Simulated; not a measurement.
# Pb2Cu2F8, a composed functional: a self-consistent calculation at fixed positions

Program: an electronic-structure code (development build), plane waves with its own PAW datasets. The cell is a known structure type with other elements put in, at an estimated volume. It was generated, and needn't be a real material.

## Input

Lengths are in Å, energies in eV and positions fractional. Keys for the starting density, mixing and convergence are left out.

```yaml
crystal:
  lattice:
    - [0.0, 5.479029, 0.0]
    - [5.479029, 0.0, 0.0]
    - [2.739514, 2.739514, -5.306267]
  atoms:
    - { symbol: Pb, position: [0.25, 0.25, 0.5] }
    - { symbol: Pb, position: [0.75, 0.75, 0.5] }
    - { symbol: Cu, position: [0.5, 0.0, 0.0] }
    - { symbol: Cu, position: [0.0, 0.5, 0.0] }
    - { symbol: F, position: [0.8101, 0.3101, 0.746] }
    - { symbol: F, position: [0.3101, 0.4439, 0.746] }
    - { symbol: F, position: [0.4439, 0.9439, 0.746] }
    - { symbol: F, position: [0.9439, 0.8101, 0.746] }
    - { symbol: F, position: [0.6899, 0.5561, 0.254] }
    - { symbol: F, position: [0.1899, 0.6899, 0.254] }
    - { symbol: F, position: [0.0561, 0.1899, 0.254] }
    - { symbol: F, position: [0.5561, 0.0561, 0.254] }
kpoints:
  mp_grid: { grid: [4, 4, 4], shift: [0.0, 0.0, 0.5] }
magnetization:
  spin_polarized: false
scf:
  occupations: { method: fermi_dirac, width: 0.1364 }
  lower_state_search: "off"
hamiltonian:
  pseudopotentials: { kind: paw }
  xc: { exchange: { rpw86: 0.51, rpbe: 0.49 }, correlation: pbe }
basis:
  ecutwfc: 420
```

## Result

- Free energy: -43700.9306 eV per cell, -3641.7442 eV per atom (its zero depends on the PAW datasets)
- Energy extrapolated to zero smearing: -43700.7496 eV per cell
- Valence electrons: 122
- k-points at the start of the run: 11
- Spin: not polarised

Electrons near each atom are the smooth valence density's integral over a sphere (radii in Å: Pb 1.40, Cu 1.40, F 0.96). The spheres may overlap, only waves up to 11 Å⁻¹ are summed, and the values aren't ionic charges.

| Atom | Electrons |
|---|---|
| Pb 1 | 11.91 |
| Pb 2 | 11.91 |
| Cu 3 | 18.71 |
| Cu 4 | 18.71 |
| F 5 | 6.72 |
| F 6 | 6.72 |
| F 7 | 6.72 |
| F 8 | 6.72 |
| F 9 | 6.72 |
| F 10 | 6.72 |
| F 11 | 6.72 |
| F 12 | 6.72 |

Long-wave Fourier components of the smooth valence density, as its integral over the cell times exp(-iG·r), in electrons:

| h k l | d, Å | Re | Im |
|---|---|---|---|
| 0 0 1 | 5.306 | 10.9 | 0.00 |
| 1 1 1 | 3.874 | -21.4 | 0.00 |
| 1 -1 0 | 3.874 | -21.4 | 0.00 |
| 1 1 0 | 3.129 | -44.8 | 0.00 |
| 1 -1 1 | 3.129 | -44.8 | 0.00 |
| 1 1 2 | 3.129 | -44.8 | 0.00 |
| 1 -1 -1 | 3.129 | -44.8 | 0.00 |
| 0 2 1 | 2.740 | 13.5 | 0.00 |
| 2 0 1 | 2.740 | 13.5 | 0.00 |
| 0 0 2 | 2.653 | -0.35 | 0.00 |
| 0 2 0 | 2.434 | 14.8 | 0.00 |
| 0 2 2 | 2.434 | 14.8 | 0.00 |
| 2 0 0 | 2.434 | 14.8 | 0.00 |
| 2 0 2 | 2.434 | 14.8 | 0.00 |

This state isn't known to be the ground state.
